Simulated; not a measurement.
# Pd3Tl3Y3, a composed functional: a self-consistent calculation at fixed positions

Program: an electronic-structure code (development build), plane waves with its own PAW datasets. The cell is strained, with displaced atoms. It was generated, and needn't be a real material.

## Input

Lengths are in Å, energies in eV and positions fractional. Keys for the starting density, mixing and convergence are left out.

```yaml
crystal:
  lattice:
    - [3.810721, 6.8487, -0.008072]
    - [-3.885608, 6.891936, -0.034524]
    - [0.012806, -0.011906, 3.874784]
  atoms:
    - { symbol: Pd, position: [0.017882, 0.013311, 0.515901] }
    - { symbol: Tl, position: [0.244697, 0.765717, 0.883593] }
    - { symbol: Tl, position: [0.715786, 0.99552, 0.9477] }
    - { symbol: Tl, position: [0.994681, 0.219996, 0.961709] }
    - { symbol: Pd, position: [0.308701, 0.304713, 0.898189] }
    - { symbol: Pd, position: [0.683375, 0.688011, 0.023292] }
    - { symbol: "Y", position: [0.563404, 0.422942, 0.550488] }
    - { symbol: "Y", position: [0.45142, 0.956033, 0.49937] }
    - { symbol: "Y", position: [0.069279, 0.540244, 0.457813] }
kpoints:
  mp_grid: { grid: [3, 3, 5], shift: [0.5, 0.0, 0.5] }
magnetization:
  spin_polarized: false
scf:
  occupations: { method: fermi_dirac }
  lower_state_search: "off"
hamiltonian:
  pseudopotentials: { kind: paw }
  xc:
    exchange: { pbe: { weight: 1.0, kappa: 0.75, mu: 0.272 } }
    correlation: pbe
basis:
  ecutwfc: 420
```

## Result

- Free energy: -67247.8876 eV per cell, -7471.9875 eV per atom (its zero depends on the PAW datasets)
- Energy extrapolated to zero smearing: -67247.8025 eV per cell
- Valence electrons: 126
- k-points at the start of the run: 23
- Spin: not polarised

Electrons near each atom are the smooth valence density's integral over a sphere (radii in Å: Pd 1.40, Tl 1.40, Y 1.40). The spheres may overlap, only waves up to 11 Å⁻¹ are summed, and the values aren't ionic charges.

| Atom | Electrons |
|---|---|
| Pd 1 | 17.75 |
| Tl 2 | 11.64 |
| Tl 3 | 11.48 |
| Tl 4 | 11.61 |
| Pd 5 | 17.47 |
| Pd 6 | 17.37 |
| Y 7 | 8.82 |
| Y 8 | 9.01 |
| Y 9 | 8.94 |

Long-wave Fourier components of the smooth valence density, as its integral over the cell times exp(-iG·r), in electrons:

| h k l | d, Å | Re | Im |
|---|---|---|---|
| 1 1 0 | 6.870 | -2.30 | -3.58 |
| 0 1 0 | 6.746 | 10.9 | -0.65 |
| 1 0 0 | 6.683 | 4.06 | -5.10 |
| 1 2 0 | 3.955 | 23.3 | -2.76 |
| 2 1 0 | 3.917 | 27.5 | -10.1 |
| 0 0 1 | 3.875 | 14.6 | 18.7 |
| 1 -1 0 | 3.848 | 23.3 | 11.7 |
| 2 2 0 | 3.435 | 16.3 | -12.3 |
| 1 1 -1 | 3.384 | -13.8 | -6.29 |
| 0 2 0 | 3.373 | 0.09 | 1.23 |
| 0 1 -1 | 3.373 | -13.6 | -1.35 |
| 1 1 1 | 3.366 | -25.0 | 3.42 |
| 1 0 1 | 3.356 | 0.70 | 4.72 |
| 1 0 -1 | 3.348 | -19.8 | 9.37 |

This state isn't known to be the ground state.
